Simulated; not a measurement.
# Cu2O6C2H4, r2SCAN: a self-consistent calculation at fixed positions

Program: an electronic-structure code (development build), plane waves with its own PAW datasets. The cell is a slab in vacuum. It was generated, and needn't be a real material.

## Input

Lengths are in Å, energies in eV and positions fractional. Keys for the starting density, mixing and convergence are left out.

```yaml
crystal:
  lattice:
    - [3.408638, 0.0, 0.0]
    - [-1.585227, -7.086959, 0.0]
    - [0.0, 0.0, 17.343294]
  atoms:
    - { symbol: Cu, position: [0.454732, 0.498304, 0.301314] }
    - { symbol: Cu, position: [0.473092, 0.486248, 0.12036] }
    - { symbol: O, position: [0.089691, 0.446954, 0.037349] }
    - { symbol: O, position: [0.911576, 0.552748, 0.205243] }
    - { symbol: O, position: [0.40695, 0.223368, 0.276077] }
    - { symbol: O, position: [0.554021, 0.775325, 0.097764] }
    - { symbol: O, position: [0.556191, 0.77099, 0.322714] }
    - { symbol: O, position: [0.420984, 0.224945, 0.144679] }
    - { symbol: C, position: [0.38997, 0.139748, 0.215686] }
    - { symbol: C, position: [0.586305, 0.848113, 0.029788] }
    - { symbol: H, position: [0.375325, 0.988683, 0.210444] }
    - { symbol: H, position: [0.59558, 0.992718, 0.032383] }
    - { symbol: H, position: [0.066569, 0.334303, 0.027178] }
    - { symbol: H, position: [0.927764, 0.680372, 0.209629] }
kpoints:
  mp_grid: { grid: [5, 3, 1], shift: [0.0, 0.0, 0.0] }
magnetization:
  spin_polarized: false
scf:
  occupations: { method: fermi_dirac }
  lower_state_search: "off"
hamiltonian:
  pseudopotentials: { kind: paw }
  xc: r2scan
basis:
  ecutwfc: 500
```

## Result

- Free energy: -17227.2632 eV per cell, -1230.5188 eV per atom (its zero depends on the PAW datasets)
- Energy extrapolated to zero smearing: -17227.1091 eV per cell
- Valence electrons: 86
- k-points at the start of the run: 8
- Spin: not polarised

Electrons near each atom are the smooth valence density's integral over a sphere (radii in Å: Cu 1.40, O 0.95, C 1.06, H 0.66). The spheres may overlap, only waves up to 11 Å⁻¹ are summed, and the values aren't ionic charges.

| Atom | Electrons |
|---|---|
| Cu 1 | 18.24 |
| Cu 2 | 18.68 |
| O 3 | 5.91 |
| O 4 | 5.81 |
| O 5 | 6.04 |
| O 6 | 5.79 |
| O 7 | 5.30 |
| O 8 | 5.82 |
| C 9 | 5.37 |
| C 10 | 4.39 |
| H 11 | 0.87 |
| H 12 | 0.90 |
| H 13 | 1.53 |
| H 14 | 1.19 |

Long-wave Fourier components of the smooth valence density, as its integral over the cell times exp(-iG·r), in electrons:

| h k l | d, Å | Re | Im |
|---|---|---|---|
| 0 0 1 | 17.343 | 27.1 | -64.0 |
| 0 0 2 | 8.672 | -21.5 | -21.9 |
| 0 1 0 | 7.087 | -37.8 | -1.28 |
| 0 1 1 | 6.560 | -13.4 | 28.1 |
| 0 1 -1 | 6.560 | -7.54 | -30.4 |
| 0 0 3 | 5.781 | 5.92 | -3.72 |
| 0 1 2 | 5.487 | 6.76 | 14.7 |
| 0 1 -2 | 5.487 | 15.1 | -3.98 |
| 0 1 3 | 4.480 | 2.56 | 10.3 |
| 0 1 -3 | 4.480 | -7.97 | 3.31 |
| 0 0 4 | 4.336 | -6.30 | -25.7 |
| 0 1 4 | 3.699 | 13.8 | 12.2 |
| 0 1 -4 | 3.699 | 1.93 | -18.5 |
| 0 2 0 | 3.543 | 19.5 | 2.74 |

This state isn't known to be the ground state.
